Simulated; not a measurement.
# VOCl4, r2SCAN +U: a self-consistent calculation at fixed positions

Program: an electronic-structure code (development build), plane waves with its own PAW datasets. The cell is a known structure type with other elements put in, then strained and with its atoms displaced. It was generated, and needn't be a real material.

## Input

Lengths are in Å, energies in eV and positions fractional. Keys for the starting density, mixing and convergence are left out.

```yaml
crystal:
  lattice:
    - [-0.000473, 0.004751, 4.001313]
    - [4.279088, -4.260501, 1.995113]
    - [4.242328, 4.223268, -1.996116]
  atoms:
    - { symbol: V, position: [0.005026, 0.012269, 0.995745] }
    - { symbol: O, position: [0.56352, 0.9938, 0.998382] }
    - { symbol: Cl, position: [0.362499, 0.8008, 0.297183] }
    - { symbol: Cl, position: [0.135844, 0.666915, 0.820798] }
    - { symbol: Cl, position: [0.791977, 0.210354, 0.642532] }
    - { symbol: Cl, position: [0.021449, 0.307123, 0.184024] }
kpoints:
  mp_grid: { grid: [5, 3, 3], shift: [0.5, 0.0, 0.0] }
magnetization:
  spin_polarized: true
scf:
  occupations: { method: fermi_dirac, width: 0.0537 }
hamiltonian:
  pseudopotentials: { kind: paw }
  xc: r2scan
  hubbard:
    projectors: all-electron-ortho-atomic
    sites: [{ species: V, l: d, u_eff: 4.03 }]
basis:
  ecutwfc: 500
```

## Result

- Free energy: -7819.2524 eV per cell, -1303.2087 eV per atom (its zero depends on the PAW datasets)
- Energy extrapolated to zero smearing: -7819.2336 eV per cell
- Valence electrons: 47
- k-points at the start of the run: 23
- Spin: collinear
- Total spin moment of the cell: about -1.0 μB

Electrons near each atom are the smooth valence density's integral over a sphere (radii in Å: V 1.40, O 0.95, Cl 1.28). The spheres may overlap, only waves up to 11 Å⁻¹ are summed, and the values aren't ionic charges. The spin moments are the program's own, from other spheres that don't overlap.

| Atom | Electrons | Spin moment, μB |
|---|---|---|
| V 1 | 12.68 | 0.85 |
| O 2 | 5.51 | -0.66 |
| Cl 3 | 6.12 | -0.31 |
| Cl 4 | 6.07 | -0.35 |
| Cl 5 | 6.08 | -0.28 |
| Cl 6 | 6.22 | -0.15 |

Eigenvalues of the Hubbard occupation matrices (spin up; spin down):

- V 1 3d: 0.24 0.34 0.41 0.49 0.77; 0.10 0.12 0.15 0.27 0.35

Long-wave Fourier components of the smooth valence density, as its integral over the cell times exp(-iG·r), in electrons:

| h k l | d, Å | Re | Im |
|---|---|---|---|
| 0 1 0 | 6.040 | 15.0 | -1.22 |
| 0 0 1 | 5.988 | 16.2 | -0.70 |
| 0 1 1 | 4.261 | 12.1 | 0.18 |
| 0 1 -1 | 4.244 | 11.8 | 1.95 |
| 1 0 0 | 3.623 | 10.1 | -1.29 |
| 1 0 -1 | 3.622 | 11.7 | -3.97 |
| 1 1 0 | 3.622 | 10.4 | -2.75 |
| 1 1 -1 | 3.616 | 11.5 | -2.50 |
| 0 2 0 | 3.020 | 2.04 | -1.24 |
| 0 0 2 | 2.994 | 4.28 | -0.87 |
| 1 -1 -1 | 2.765 | 1.67 | 3.10 |
| 1 -1 0 | 2.763 | -5.11 | 7.09 |
| 1 2 0 | 2.762 | 2.23 | -0.61 |
| 1 2 -1 | 2.757 | -5.27 | 5.10 |

This state isn't known to be the ground state.
